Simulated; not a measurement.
# Sb2Ba2Li2, a composed functional: a self-consistent calculation at fixed positions

Program: an electronic-structure code (development build), plane waves with its own PAW datasets. The cell is a crystal's, with a point defect. It was generated, and needn't be a real material.

## Input

Lengths are in Å, energies in eV and positions fractional. Keys for the starting density, mixing and convergence are left out.

```yaml
crystal:
  lattice:
    - [4.861243, -0.043746, 0.01873]
    - [-2.468507, 4.337349, 0.033078]
    - [0.034469, 0.09019, 9.240944]
  atoms:
    - { symbol: Sb, position: [0.950806, 0.959547, 0.997364] }
    - { symbol: Ba, position: [0.939916, 0.993787, 0.533365] }
    - { symbol: Ba, position: [0.718567, 0.323946, 0.255682] }
    - { symbol: Sb, position: [0.335489, 0.67596, 0.712577] }
    - { symbol: Li, position: [0.426527, 0.642333, 0.244433] }
    - { symbol: Li, position: [0.66617, 0.353314, 0.721035] }
kpoints:
  mp_grid: { grid: [4, 4, 2], shift: [0.5, 0.5, 0.0] }
magnetization:
  spin_polarized: false
scf:
  occupations: { method: gaussian, width: 0.0219 }
  lower_state_search: "off"
hamiltonian:
  pseudopotentials: { kind: paw }
  xc: { exchange: b88, correlation: pbe }
basis:
  ecutwfc: 420
```

## Result

- Free energy: -25366.8612 eV per cell, -4227.8102 eV per atom (its zero depends on the PAW datasets)
- Energy extrapolated to zero smearing: -25366.8611 eV per cell
- Valence electrons: 56
- k-points at the start of the run: 16
- Spin: not polarised

Electrons near each atom are the smooth valence density's integral over a sphere (radii in Å: Sb 1.40, Ba 1.40, Li 1.40). The spheres may overlap, only waves up to 11 Å⁻¹ are summed, and the values aren't ionic charges.

| Atom | Electrons |
|---|---|
| Sb 1 | 12.92 |
| Ba 2 | 7.47 |
| Ba 3 | 7.44 |
| Sb 4 | 13.14 |
| Li 5 | 2.67 |
| Li 6 | 2.63 |

Long-wave Fourier components of the smooth valence density, as the integral over the cell of the density times exp(-iG·r), in electrons:

| h k l | d, Å | Re | Im |
|---|---|---|---|
| 0 0 1 | 9.239 | 1.61 | 7.04 |
| 0 0 2 | 4.620 | -3.55 | -8.16 |
| 0 1 0 | 4.314 | 6.27 | 8.26 |
| 1 -1 0 | 4.268 | 5.73 | 8.82 |
| 1 0 0 | 4.203 | 5.90 | 1.97 |
| 0 1 1 | 3.939 | -3.84 | -0.52 |
| 0 1 -1 | 3.880 | 17.4 | 1.97 |
| 1 -1 -1 | 3.878 | 15.9 | -0.78 |
| 1 -1 1 | 3.870 | -0.53 | -4.59 |
| 1 0 1 | 3.849 | 17.7 | 0.71 |
| 1 0 -1 | 3.802 | -3.42 | 5.57 |
| 0 1 2 | 3.185 | 23.6 | -0.60 |
| 1 -1 -2 | 3.139 | 16.2 | -4.25 |
| 1 0 2 | 3.135 | 16.5 | 8.09 |

This state isn't known to be the ground state.
